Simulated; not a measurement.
# Pd4Mg3Pb2, PBEsol: a self-consistent calculation at fixed positions

Program: an electronic-structure code (development build), plane waves with its own PAW datasets. The cell is a crystal's, with a point defect. It was generated, and needn't be a real material.

## Input

Lengths are in Å, energies in eV and positions fractional. Keys for the starting density, mixing and convergence are left out.

```yaml
crystal:
  lattice:
    - [4.899511, 0.021006, 0.017663]
    - [-2.431564, 4.244691, 0.015143]
    - [0.035157, 0.055102, 9.793001]
  atoms:
    - { symbol: Pd, position: [0.313299, 0.668609, 0.576038] }
    - { symbol: Pd, position: [0.65861, 0.354521, 0.072157] }
    - { symbol: Pd, position: [0.346962, 0.678491, 0.925801] }
    - { symbol: Pd, position: [0.679533, 0.32761, 0.421244] }
    - { symbol: Mg, position: [0.995339, 0.010586, 0.243551] }
    - { symbol: Mg, position: [0.997459, 0.000896, 0.736114] }
    - { symbol: Pb, position: [0.353987, 0.667257, 0.252778] }
    - { symbol: Pb, position: [0.661502, 0.33044, 0.737881] }
    - { symbol: Mg, position: [0.846316, 0.98884, 0.024266] }
kpoints:
  mp_grid: { grid: [4, 4, 2], shift: [0.0, 0.5, 0.0] }
magnetization:
  spin_polarized: false
scf:
  occupations: { method: gaussian, width: 0.0152 }
  lower_state_search: "off"
hamiltonian:
  pseudopotentials: { kind: paw }
  xc: pbesol
basis:
  ecutwfc: 420
```

## Result

- Free energy: -56870.0786 eV per cell, -6318.8976 eV per atom (its zero depends on the PAW datasets)
- Energy extrapolated to zero smearing: -56870.0782 eV per cell
- Valence electrons: 130
- k-points at the start of the run: 16
- Spin: not polarised

Electrons near each atom are the smooth valence density's integral over a sphere (radii in Å: Pd 1.40, Mg 1.40, Pb 1.40). The spheres may overlap, only waves up to 11 Å⁻¹ are summed, and the values aren't ionic charges.

| Atom | Electrons |
|---|---|
| Pd 1 | 16.97 |
| Pd 2 | 17.11 |
| Pd 3 | 17.09 |
| Pd 4 | 16.96 |
| Mg 5 | 9.01 |
| Mg 6 | 8.86 |
| Pb 7 | 12.05 |
| Pb 8 | 12.02 |
| Mg 9 | 9.35 |

Long-wave Fourier components of the smooth valence density, as its integral over the cell times exp(-iG·r), in electrons:

| h k l | d, Å | Re | Im |
|---|---|---|---|
| 0 0 1 | 9.792 | 8.17 | -1.57 |
| 0 0 2 | 4.896 | 5.57 | -5.44 |
| 1 0 0 | 4.262 | -18.4 | 7.66 |
| 0 1 0 | 4.255 | -14.4 | 1.33 |
| 1 -1 0 | 4.230 | -16.8 | 6.58 |
| 1 0 1 | 3.925 | 8.31 | 6.72 |
| 0 1 1 | 3.918 | 0.79 | 2.24 |
| 1 0 -1 | 3.891 | -7.05 | 6.49 |
| 0 1 -1 | 3.886 | 12.4 | 2.47 |
| 1 -1 1 | 3.884 | 6.42 | 3.04 |
| 1 -1 -1 | 3.883 | 12.5 | 8.36 |
| 0 0 3 | 3.264 | 11.7 | -2.87 |
| 1 0 2 | 3.233 | -14.6 | 1.34 |
| 0 1 2 | 3.230 | -13.9 | -0.04 |

This state isn't known to be the ground state.
